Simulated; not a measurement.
# Si2V6, a composed functional: a self-consistent calculation at fixed positions

Program: an electronic-structure code (development build), plane waves with its own PAW datasets. The cell matches entry 1541176 of the Crystallography Open Database, at 1.000 times its volume per atom.

## Input

Lengths are in Å, energies in eV and positions fractional. Keys for the starting density, mixing and convergence are left out.

```yaml
crystal:
  lattice:
    - [4.70518061, 0.0, 0.0]
    - [0.0, 4.70518061, 0.0]
    - [0.0, 0.0, 4.70518061]
  atoms:
    - { symbol: Si, position: [0.0, 0.0, 0.0] }
    - { symbol: Si, position: [0.5, 0.5, 0.5] }
    - { symbol: V, position: [0.25, 0.0, 0.5] }
    - { symbol: V, position: [0.5, 0.75, 0.0] }
    - { symbol: V, position: [0.75, 0.0, 0.5] }
    - { symbol: V, position: [0.5, 0.25, 0.0] }
    - { symbol: V, position: [0.0, 0.5, 0.75] }
    - { symbol: V, position: [0.0, 0.5, 0.25] }
kpoints:
  mp_grid: { grid: [4, 4, 4], shift: [0.5, 0.5, 0.5] }
magnetization:
  spin_polarized: false
scf:
  occupations: { method: fermi_dirac }
  lower_state_search: "off"
hamiltonian:
  pseudopotentials: { kind: paw }
  xc: { exchange: r2scan, correlation: pbe }
basis:
  ecutwfc: 500
```

## Result

- Free energy: -18782.7176 eV per cell, -2347.8397 eV per atom (its zero depends on the PAW datasets)
- Energy extrapolated to zero smearing: -18782.5472 eV per cell
- Valence electrons: 86
- k-points at the start of the run: 4
- Spin: not polarised

Electrons near each atom are the smooth valence density's integral over a sphere (radii in Å: Si 1.40, V 1.40). The spheres may overlap, only waves up to 11 Å⁻¹ are summed, and the values aren't ionic charges.

| Atom | Electrons |
|---|---|
| Si 1 | 3.83 |
| Si 2 | 3.83 |
| V 3 | 12.58 |
| V 4 | 12.58 |
| V 5 | 12.58 |
| V 6 | 12.58 |
| V 7 | 12.58 |
| V 8 | 12.58 |

Long-wave Fourier components of the smooth valence density, as its integral over the cell times exp(-iG·r), in electrons:

| h k l | d, Å | Re | Im |
|---|---|---|---|
| 0 1 1 | 3.327 | -15.1 | 0.00 |
| 0 1 -1 | 3.327 | -15.1 | 0.00 |
| 1 0 1 | 3.327 | -15.1 | 0.00 |
| 1 0 -1 | 3.327 | -15.1 | 0.00 |
| 1 1 0 | 3.327 | -15.1 | 0.00 |
| 1 -1 0 | 3.327 | -15.1 | 0.00 |
| 0 0 2 | 2.353 | 14.3 | 0.00 |
| 0 2 0 | 2.353 | 14.3 | 0.00 |
| 2 0 0 | 2.353 | 14.3 | 0.00 |
| 0 1 2 | 2.104 | 23.8 | 0.00 |
| 0 1 -2 | 2.104 | 23.8 | 0.00 |
| 0 2 1 | 2.104 | -23.8 | 0.00 |
| 0 2 -1 | 2.104 | -23.8 | 0.00 |
| 1 0 2 | 2.104 | -23.8 | 0.00 |

This state isn't known to be the ground state.
